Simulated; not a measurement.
# Si2, PBE: a self-consistent calculation at fixed positions

Program: an electronic-structure code (development build), plane waves with its own PAW datasets. The system is an isolated atom, molecule or cluster in a periodic box.

## Input

Lengths are in Å, energies in eV and positions fractional. Keys for the starting density, mixing and convergence are left out.

```yaml
crystal:
  lattice:
    - [10.630006, 0.0, 0.0]
    - [0.0, 10.630006, 0.0]
    - [0.0, 0.0, 10.630006]
  atoms:
    - { symbol: Si, position: [0.5, 0.5, 0.409959351], spin: 1.0 }
    - { symbol: Si, position: [0.5, 0.5, 0.590040649], spin: 1.0 }
kpoints:
  mp_grid: { grid: [1, 1, 1], shift: [0.0, 0.0, 0.0] }
magnetization:
  spin_polarized: true
scf:
  occupations: { method: gaussian, width: 0.0732 }
hamiltonian:
  pseudopotentials: { kind: paw }
  xc: pbe
basis:
  ecutwfc: 420
```

## Result

- Free energy: -1265.2720 eV per cell, -632.6360 eV per atom (its zero depends on the PAW datasets)
- Energy extrapolated to zero smearing: -1265.2720 eV per cell
- Valence electrons: 8
- k-points at the start of the run: 1 (the crystal's symmetry wasn't imposed)
- Spin: collinear
- Total spin moment of the cell: about 2.0 μB

Electrons near each atom are the smooth valence density's integral over a sphere (radii in Å: Si 1.40). The spheres may overlap, only waves up to 11 Å⁻¹ are summed, and the values aren't ionic charges. The spin moments are the program's own, from other spheres that don't overlap.

| Atom | Electrons | Spin moment, μB |
|---|---|---|
| Si 1 | 3.24 | 0.20 |
| Si 2 | 3.24 | 0.20 |

Long-wave Fourier components of the smooth valence density, as its integral over the cell times exp(-iG·r), in electrons:

| h k l | d, Å | Re | Im |
|---|---|---|---|
| 0 0 1 | 10.630 | -6.11 | 0.00 |
| 0 1 0 | 10.630 | -7.18 | 0.00 |
| 1 0 0 | 10.630 | -7.17 | 0.00 |
| 0 1 1 | 7.516 | 5.49 | 0.00 |
| 0 1 -1 | 7.516 | 5.49 | 0.00 |
| 1 0 1 | 7.516 | 5.48 | 0.00 |
| 1 0 -1 | 7.516 | 5.48 | 0.00 |
| 1 1 0 | 7.516 | 6.33 | 0.00 |
| 1 -1 0 | 7.516 | 6.56 | 0.00 |
| 1 1 1 | 6.137 | -4.83 | 0.00 |
| 1 1 -1 | 6.137 | -4.83 | 0.00 |
| 1 -1 1 | 6.137 | -5.03 | 0.00 |
| 1 -1 -1 | 6.137 | -5.03 | 0.00 |
| 0 0 2 | 5.315 | 2.43 | 0.00 |

This state isn't known to be the ground state.
